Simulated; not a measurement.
# S2O8Mn2, PBE: a self-consistent calculation at fixed positions

Program: an electronic-structure code (development build), plane waves with its own PAW datasets. The cell is strained, with displaced atoms. It was generated, and needn't be a real material.

## Input

Lengths are in Å, energies in eV and positions fractional. Keys for the starting density, mixing and convergence are left out.

```yaml
crystal:
  lattice:
    - [2.745062, 3.878297, -0.058639]
    - [2.557892, -3.755773, 0.129944]
    - [-0.092709, 0.160504, -6.835069]
  atoms:
    - { symbol: S, position: [0.358559, 0.660572, 0.744398] }
    - { symbol: S, position: [0.647507, 0.349811, 0.242799] }
    - { symbol: O, position: [0.260012, 0.741186, 0.945236] }
    - { symbol: O, position: [0.748655, 0.259279, 0.44508] }
    - { symbol: O, position: [0.727164, 0.254466, 0.05451] }
    - { symbol: O, position: [0.252749, 0.739144, 0.557412] }
    - { symbol: Mn, position: [0.004966, 0.009737, 0.004543] }
    - { symbol: Mn, position: [0.99569, 0.011978, 0.500991] }
    - { symbol: O, position: [0.717601, 0.782741, 0.757097] }
    - { symbol: O, position: [0.285851, 0.213858, 0.25253] }
    - { symbol: O, position: [0.793615, 0.733498, 0.236637] }
    - { symbol: O, position: [0.215013, 0.279236, 0.747349] }
kpoints:
  mp_grid: { grid: [4, 4, 3], shift: [0.0, 0.0, 0.5] }
magnetization:
  spin_polarized: false
scf:
  occupations: { method: fermi_dirac }
  lower_state_search: "off"
hamiltonian:
  pseudopotentials: { kind: paw }
  xc: pbe
basis:
  ecutwfc: 420
```

## Result

- Free energy: -14131.8472 eV per cell, -1177.6539 eV per atom (its zero depends on the PAW datasets)
- Energy extrapolated to zero smearing: -14131.6186 eV per cell
- Valence electrons: 90
- k-points at the start of the run: 26
- Spin: not polarised

Electrons near each atom are the smooth valence density's integral over a sphere (radii in Å: S 1.32, O 0.95, Mn 1.40). The spheres may overlap, only waves up to 11 Å⁻¹ are summed, and the values aren't ionic charges.

| Atom | Electrons |
|---|---|
| S 1 | 8.77 |
| S 2 | 8.70 |
| O 3 | 5.89 |
| O 4 | 5.78 |
| O 5 | 6.01 |
| O 6 | 5.88 |
| Mn 7 | 14.51 |
| Mn 8 | 14.49 |
| O 9 | 5.76 |
| O 10 | 5.76 |
| O 11 | 5.75 |
| O 12 | 5.77 |

Long-wave Fourier components of the smooth valence density, as its integral over the cell times exp(-iG·r), in electrons:

| h k l | d, Å | Re | Im |
|---|---|---|---|
| 0 0 1 | 6.827 | 0.62 | -0.19 |
| 1 0 0 | 4.452 | 19.2 | -0.07 |
| 0 1 0 | 4.254 | 19.9 | -1.46 |
| 1 -1 0 | 3.811 | 19.6 | 1.27 |
| 1 0 1 | 3.737 | 10.7 | -0.16 |
| 1 0 -1 | 3.721 | -12.2 | 0.59 |
| 0 1 -1 | 3.695 | 11.7 | 1.48 |
| 0 1 1 | 3.531 | -11.0 | 0.12 |
| 0 0 2 | 3.413 | 12.4 | -1.69 |
| 1 -1 1 | 3.399 | -12.9 | -1.74 |
| 1 -1 -1 | 3.260 | 13.4 | -1.02 |
| 0 1 -2 | 2.730 | 20.0 | -1.15 |
| 1 0 2 | 2.715 | 20.9 | -0.48 |
| 1 0 -2 | 2.703 | 20.5 | 0.67 |

This state isn't known to be the ground state.
